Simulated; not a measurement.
# Lu4Pb8, a composed functional: a self-consistent calculation at fixed positions

Program: an electronic-structure code (development build), plane waves with its own PAW datasets. The cell is strained, with displaced atoms. It was generated, and needn't be a real material.

## Input

Lengths are in Å, energies in eV and positions fractional. Keys for the starting density, mixing and convergence are left out.

```yaml
crystal:
  lattice:
    - [-1.785153, 1.901307, 6.399295]
    - [7.258885, 0.004885, 0.03203]
    - [0.004885, 7.283798, 0.092176]
  atoms:
    - { symbol: Lu, position: [0.017044, 0.993688, 0.969049] }
    - { symbol: Lu, position: [0.042051, 0.527744, 0.972946] }
    - { symbol: Lu, position: [0.95164, 0.979801, 0.525702] }
    - { symbol: Lu, position: [0.996181, 0.483935, 0.510615] }
    - { symbol: Pb, position: [0.680879, 0.166961, 0.833811] }
    - { symbol: Pb, position: [0.667315, 0.658462, 0.839219] }
    - { symbol: Pb, position: [0.668511, 0.195551, 0.331388] }
    - { symbol: Pb, position: [0.68929, 0.667706, 0.298395] }
    - { symbol: Pb, position: [0.371887, 0.332368, 0.633817] }
    - { symbol: Pb, position: [0.312814, 0.811893, 0.702569] }
    - { symbol: Pb, position: [0.315913, 0.308192, 0.195255] }
    - { symbol: Pb, position: [0.319242, 0.843096, 0.191308] }
kpoints:
  mp_grid: { grid: [3, 3, 3], shift: [0.5, 0.5, 0.5] }
magnetization:
  spin_polarized: false
scf:
  occupations: { method: fermi_dirac, width: 0.0193 }
  lower_state_search: "off"
hamiltonian:
  pseudopotentials: { kind: paw }
  xc:
    exchange: { pbe: { weight: 1.0, kappa: 1.128, mu: 0.2706 } }
    correlation: pbe
basis:
  ecutwfc: 420
```

## Result

- Free energy: -155277.2005 eV per cell, -12939.7667 eV per atom (its zero depends on the PAW datasets)
- Energy extrapolated to zero smearing: -155277.1923 eV per cell
- Valence electrons: 212
- k-points at the start of the run: 14
- Spin: not polarised

Electrons near each atom are the smooth valence density's integral over a sphere (radii in Å: Lu 1.40, Pb 1.40). The spheres may overlap, only waves up to 11 Å⁻¹ are summed, and the values aren't ionic charges.

| Atom | Electrons |
|---|---|
| Lu 1 | 22.83 |
| Lu 2 | 22.88 |
| Lu 3 | 22.82 |
| Lu 4 | 22.81 |
| Pb 5 | 12.10 |
| Pb 6 | 12.08 |
| Pb 7 | 12.09 |
| Pb 8 | 12.07 |
| Pb 9 | 12.06 |
| Pb 10 | 12.16 |
| Pb 11 | 12.07 |
| Pb 12 | 12.04 |

Long-wave Fourier components of the smooth valence density, as its integral over the cell times exp(-iG·r), in electrons:

| h k l | d, Å | Re | Im |
|---|---|---|---|
| 0 1 0 | 6.998 | -1.27 | 3.77 |
| 0 0 1 | 6.956 | -0.61 | 10.0 |
| 1 0 0 | 6.383 | 44.3 | 0.29 |
| 1 0 1 | 5.604 | 0.06 | 0.16 |
| 1 -1 0 | 5.499 | -0.63 | -3.78 |
| 0 1 1 | 5.144 | -1.18 | 11.8 |
| 1 -1 1 | 4.786 | -5.19 | -5.41 |
| 0 1 -1 | 4.747 | 7.22 | 7.09 |
| 1 1 0 | 4.194 | 4.05 | 13.1 |
| 1 0 -1 | 4.132 | 2.64 | -20.8 |
| 1 1 1 | 4.053 | -2.39 | 4.55 |
| 1 -1 -1 | 3.958 | 2.10 | -2.78 |
| 1 0 2 | 3.525 | 45.0 | 5.79 |
| 0 2 0 | 3.499 | 32.6 | 2.47 |

This state isn't known to be the ground state.
